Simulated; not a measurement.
# Zn18O18, PBE +U: a self-consistent calculation at fixed positions

Program: an electronic-structure code (development build), plane waves with its own PAW datasets. The cell is a crystal's, with a point defect. It was generated, and needn't be a real material.

## Input

Lengths are in Å, energies in eV and positions fractional. Keys for the starting density, mixing and convergence are left out.

```yaml
crystal:
  lattice:
    - [9.87103607, 0.0, 0.0]
    - [-4.93551803, 8.548568, 0.0]
    - [0.0, 0.0, 5.31390775]
  atoms:
    - { symbol: Zn, position: [0.111111111, 0.888888889, 0.0] }
    - { symbol: Zn, position: [0.111111111, 0.222222222, 0.0] }
    - { symbol: Zn, position: [0.118054677, 0.559027338, 0.003780771] }
    - { symbol: Zn, position: [0.444444444, 0.888888889, 0.0] }
    - { symbol: Zn, position: [0.444444444, 0.222222222, 0.0] }
    - { symbol: Zn, position: [0.444444444, 0.555555556, 0.0] }
    - { symbol: Zn, position: [0.777777778, 0.888888889, 0.0] }
    - { symbol: Zn, position: [0.774305995, 0.215278657, 0.003780771] }
    - { symbol: Zn, position: [0.774305995, 0.559027338, 0.003780771] }
    - { symbol: Zn, position: [0.222222222, 0.777777778, 0.5] }
    - { symbol: Zn, position: [0.222222222, 0.111111111, 0.5] }
    - { symbol: Zn, position: [0.222222222, 0.444444444, 0.5] }
    - { symbol: Zn, position: [0.555555556, 0.777777778, 0.5] }
    - { symbol: Zn, position: [0.555555556, 0.111111111, 0.5] }
    - { symbol: Zn, position: [0.555555556, 0.444444444, 0.5] }
    - { symbol: Zn, position: [0.888888889, 0.777777778, 0.5] }
    - { symbol: Zn, position: [0.888888889, 0.111111111, 0.5] }
    - { symbol: Zn, position: [0.888888889, 0.444444444, 0.488207284] }
    - { symbol: O, position: [0.111111111, 0.888888889, 0.379] }
    - { symbol: O, position: [0.111111111, 0.222222222, 0.379] }
    - { symbol: O, position: [0.111111111, 0.555555556, 0.379] }
    - { symbol: O, position: [0.444444444, 0.888888889, 0.379] }
    - { symbol: O, position: [0.444444444, 0.222222222, 0.379] }
    - { symbol: O, position: [0.444444444, 0.555555556, 0.379] }
    - { symbol: O, position: [0.777777778, 0.888888889, 0.379] }
    - { symbol: O, position: [0.777777778, 0.222222222, 0.379] }
    - { symbol: O, position: [0.777777778, 0.555555556, 0.379] }
    - { symbol: O, position: [0.222222222, 0.777777778, 0.879] }
    - { symbol: O, position: [0.222222222, 0.111111111, 0.879] }
    - { symbol: O, position: [0.222222222, 0.444444444, 0.879] }
    - { symbol: O, position: [0.555555556, 0.777777778, 0.879] }
    - { symbol: O, position: [0.555555556, 0.111111111, 0.879] }
    - { symbol: O, position: [0.555555556, 0.444444444, 0.879] }
    - { symbol: O, position: [0.888888889, 0.777777778, 0.879] }
    - { symbol: O, position: [0.888888889, 0.111111111, 0.879] }
    - { symbol: O, position: [0.888888889, 0.444444444, 0.879] }
kpoints:
  mp_grid: { grid: [2, 2, 4], shift: [0.0, 0.0, 0.0] }
magnetization:
  spin_polarized: true
  initial_magnetization: 1.0
scf:
  occupations: { method: fermi_dirac, width: 0.0849 }
hamiltonian:
  pseudopotentials: { kind: paw }
  xc: pbe
  hubbard:
    projectors: all-electron-ortho-atomic
    sites: [{ species: O, l: p, u_eff: 8.14 }]
basis:
  ecutwfc: 420
total_charge: 1
```

## Result

- Free energy: -69930.5375 eV per cell, -1942.5149 eV per atom (its zero depends on the PAW datasets)
- Energy extrapolated to zero smearing: -69930.4466 eV per cell
- Valence electrons: 323
- k-points at the start of the run: 6
- Spin: collinear, with every site's spin moment under 0.01 μB

Electrons near each atom are the smooth valence density's integral over a sphere (radii in Å: Zn 1.40, O 0.95). The spheres may overlap, only waves up to 11 Å⁻¹ are summed, and the values aren't ionic charges.

| Atom | Electrons |
|---|---|
| Zn 1 | 11.52 |
| Zn 2 | 11.52 |
| Zn 3 | 11.53 |
| Zn 4 | 11.53 |
| Zn 5 | 11.52 |
| Zn 6 | 11.53 |
| Zn 7 | 11.53 |
| Zn 8 | 11.53 |
| Zn 9 | 11.53 |
| Zn 10 | 11.52 |
| Zn 11 | 11.52 |
| Zn 12 | 11.52 |
| Zn 13 | 11.52 |
| Zn 14 | 11.52 |
| Zn 15 | 11.52 |
| Zn 16 | 11.52 |
| Zn 17 | 11.52 |
| Zn 18 | 11.51 |
| O 19 | 5.78 |
| O 20 | 5.78 |
| O 21 | 5.79 |
| O 22 | 5.78 |
| O 23 | 5.78 |
| O 24 | 5.78 |
| O 25 | 5.78 |
| O 26 | 5.79 |
| O 27 | 5.79 |
| O 28 | 5.78 |
| O 29 | 5.78 |
| O 30 | 5.78 |
| O 31 | 5.78 |
| O 32 | 5.78 |
| O 33 | 5.78 |
| O 34 | 5.78 |
| O 35 | 5.78 |
| O 36 | 5.73 |

Long-wave Fourier components of the smooth valence density, as its integral over the cell times exp(-iG·r), in electrons:

| h k l | d, Å | Re | Im |
|---|---|---|---|
| 0 1 0 | 8.549 | 0.64 | 0.55 |
| 1 0 0 | 8.549 | -0.79 | -0.28 |
| 1 -1 0 | 8.549 | 0.64 | 0.55 |
| 0 0 1 | 5.314 | 0.03 | -1.47 |
| 1 1 0 | 4.936 | 0.55 | 0.95 |
| 2 -1 0 | 4.936 | 0.55 | 0.95 |
| 1 -2 0 | 4.936 | -1.09 | 0.00 |
| 0 1 1 | 4.513 | 0.23 | 1.52 |
| 0 1 -1 | 4.513 | 0.84 | -0.58 |
| 1 0 1 | 4.513 | 0.08 | -1.01 |
| 1 0 -1 | 4.513 | -1.43 | 0.56 |
| 1 -1 1 | 4.513 | 0.23 | 1.52 |
| 1 -1 -1 | 4.513 | 0.84 | -0.58 |
| 0 2 0 | 4.274 | -0.22 | -1.39 |

This state isn't known to be the ground state.
